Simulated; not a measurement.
# Cu2As2Mg2Ag2S2, r2SCAN +U: a self-consistent calculation at fixed positions

Program: an electronic-structure code (development build), plane waves with its own PAW datasets. The cell is a stack of two films. It was generated, and needn't be a real material.

## Input

Lengths are in Å, energies in eV and positions fractional. Keys for the starting density, mixing and convergence are left out.

```yaml
crystal:
  lattice:
    - [3.909524, 0.00183, -0.069727]
    - [0.00183, 4.015993, -0.076395]
    - [-0.211221, -0.231419, 11.542472]
  atoms:
    - { symbol: Cu, position: [0.564729, 0.687377, 0.272381], spin: 1.14 }
    - { symbol: Cu, position: [0.059385, 0.220385, 0.275676], spin: 1.14 }
    - { symbol: As, position: [0.110599, 0.694579, 0.109071], spin: 1.14 }
    - { symbol: As, position: [0.558727, 0.138816, 0.439788], spin: 1.14 }
    - { symbol: Mg, position: [0.076266, 0.645663, 0.412635], spin: 1.14 }
    - { symbol: Mg, position: [0.574574, 0.129222, 0.137781], spin: 1.14 }
    - { symbol: Ag, position: [0.877971, 0.168341, 0.661933], spin: 1.14 }
    - { symbol: Ag, position: [0.338795, 0.7519, 0.880028], spin: 1.14 }
    - { symbol: S, position: [0.268455, 0.698748, 0.685029], spin: 1.14 }
    - { symbol: S, position: [0.745377, 0.306544, 0.899665], spin: 1.14 }
kpoints:
  mp_grid: { grid: [5, 5, 2], shift: [0.5, 0.5, 0.0] }
magnetization:
  spin_polarized: true
scf:
  occupations: { method: fermi_dirac, width: 0.0199 }
  lower_state_search: "off"
hamiltonian:
  pseudopotentials: { kind: paw }
  xc: r2scan
  hubbard:
    projectors: all-electron-ortho-atomic
    sites: [{ species: Cu, l: d, u_eff: 2.14 }]
basis:
  ecutwfc: 500
```

## Result

- Free energy: -43863.3698 eV per cell, -4386.3370 eV per atom (its zero depends on the PAW datasets)
- Valence electrons: 138
- Spin: collinear
- Total spin moment of the cell: about 0.2 μB

Electrons near each atom are the smooth valence density's integral over a sphere (radii in Å: Cu 1.40, As 1.40, Mg 1.40, Ag 1.40, S 1.32). The spheres may overlap, only waves up to 11 Å⁻¹ are summed, and the values aren't ionic charges. The spin moments are the program's own, from other spheres that don't overlap.

| Atom | Electrons | Spin moment, μB |
|---|---|---|
| Cu 1 | 18.69 | 0.00 |
| Cu 2 | 18.63 | 0.00 |
| As 3 | 14.04 | 0.01 |
| As 4 | 14.04 | 0.01 |
| Mg 5 | 9.09 | 0.00 |
| Mg 6 | 9.15 | 0.00 |
| Ag 7 | 17.97 | 0.01 |
| Ag 8 | 18.13 | 0.02 |
| S 9 | 5.35 | 0.03 |
| S 10 | 5.20 | 0.05 |

Long-wave Fourier components of the smooth valence density, as its integral over the cell times exp(-iG·r), in electrons:

| h k l | d, Å | Re | Im |
|---|---|---|---|
| 0 0 1 | 11.530 | -3.73 | -26.9 |
| 0 0 2 | 5.765 | -27.0 | 8.49 |
| 0 1 0 | 4.014 | 5.92 | 3.53 |
| 1 0 0 | 3.908 | 0.50 | -5.01 |
| 0 0 3 | 3.844 | 5.29 | 11.1 |
| 0 1 -1 | 3.837 | -7.58 | 15.6 |
| 0 1 1 | 3.745 | -4.84 | 26.8 |
| 1 0 -1 | 3.742 | -4.03 | -17.1 |
| 1 0 1 | 3.661 | -5.65 | -10.8 |
| 0 1 -2 | 3.356 | 15.0 | 11.0 |
| 1 0 -2 | 3.290 | -17.9 | 14.5 |
| 0 1 2 | 3.235 | -11.4 | -4.06 |
| 1 0 2 | 3.182 | 5.51 | -20.2 |
| 0 0 4 | 2.883 | -17.4 | 12.8 |

This state isn't known to be the ground state.
